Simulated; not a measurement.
# Mn2Ir2, PBE: a self-consistent calculation at fixed positions

Program: an electronic-structure code (development build), plane waves with its own PAW datasets. The cell is strained, with displaced atoms. It was generated, and needn't be a real material.

## Input

Lengths are in Å, energies in eV and positions fractional. Keys for the starting density, mixing and convergence are left out.

```yaml
crystal:
  lattice:
    - [3.840321, 0.144302, 0.051202]
    - [0.144302, 3.970092, 0.068972]
    - [0.048386, 0.065179, 3.842969]
  atoms:
    - { symbol: Mn, position: [0.943193, 0.491323, 0.505498] }
    - { symbol: Mn, position: [0.501533, 0.994215, 0.487634] }
    - { symbol: Ir, position: [0.009626, 0.002263, 0.984981] }
    - { symbol: Ir, position: [0.535936, 0.503868, 0.993185] }
kpoints:
  mp_grid: { grid: [5, 5, 5], shift: [0.5, 0.0, 0.0] }
magnetization:
  spin_polarized: false
scf:
  occupations: { method: fermi_dirac }
  lower_state_search: "off"
hamiltonian:
  pseudopotentials: { kind: paw }
  xc: pbe
basis:
  ecutwfc: 420
```

## Result

- Free energy: -31667.6523 eV per cell, -7916.9131 eV per atom (its zero depends on the PAW datasets)
- Energy extrapolated to zero smearing: -31667.5453 eV per cell
- Valence electrons: 64
- k-points at the start of the run: 63
- Spin: not polarised

Electrons near each atom are the smooth valence density's integral over a sphere (radii in Å: Mn 1.40, Ir 1.40). The spheres may overlap, only waves up to 11 Å⁻¹ are summed, and the values aren't ionic charges.

| Atom | Electrons |
|---|---|
| Mn 1 | 14.70 |
| Mn 2 | 14.58 |
| Ir 3 | 15.96 |
| Ir 4 | 16.01 |

Long-wave Fourier components of the smooth valence density, as its integral over the cell times exp(-iG·r), in electrons:

| h k l | d, Å | Re | Im |
|---|---|---|---|
| 0 1 0 | 3.960 | 0.03 | -0.09 |
| 0 0 1 | 3.840 | 0.49 | 1.15 |
| 1 0 0 | 3.832 | -0.45 | 6.25 |
| 1 1 0 | 2.860 | -0.74 | -7.39 |
| 0 1 1 | 2.803 | 0.03 | -0.38 |
| 1 0 1 | 2.746 | 0.64 | -0.50 |
| 0 1 -1 | 2.713 | -0.06 | 0.90 |
| 1 0 -1 | 2.680 | 0.91 | -3.57 |
| 1 -1 0 | 2.658 | -1.49 | -4.58 |
| 1 1 1 | 2.341 | 31.0 | 2.72 |
| 1 1 -1 | 2.249 | 29.1 | 0.03 |
| 1 -1 -1 | 2.191 | 28.6 | -0.83 |
| 1 -1 1 | 2.180 | 28.8 | 1.68 |
| 0 2 0 | 1.980 | 25.7 | 0.91 |

This state isn't known to be the ground state.
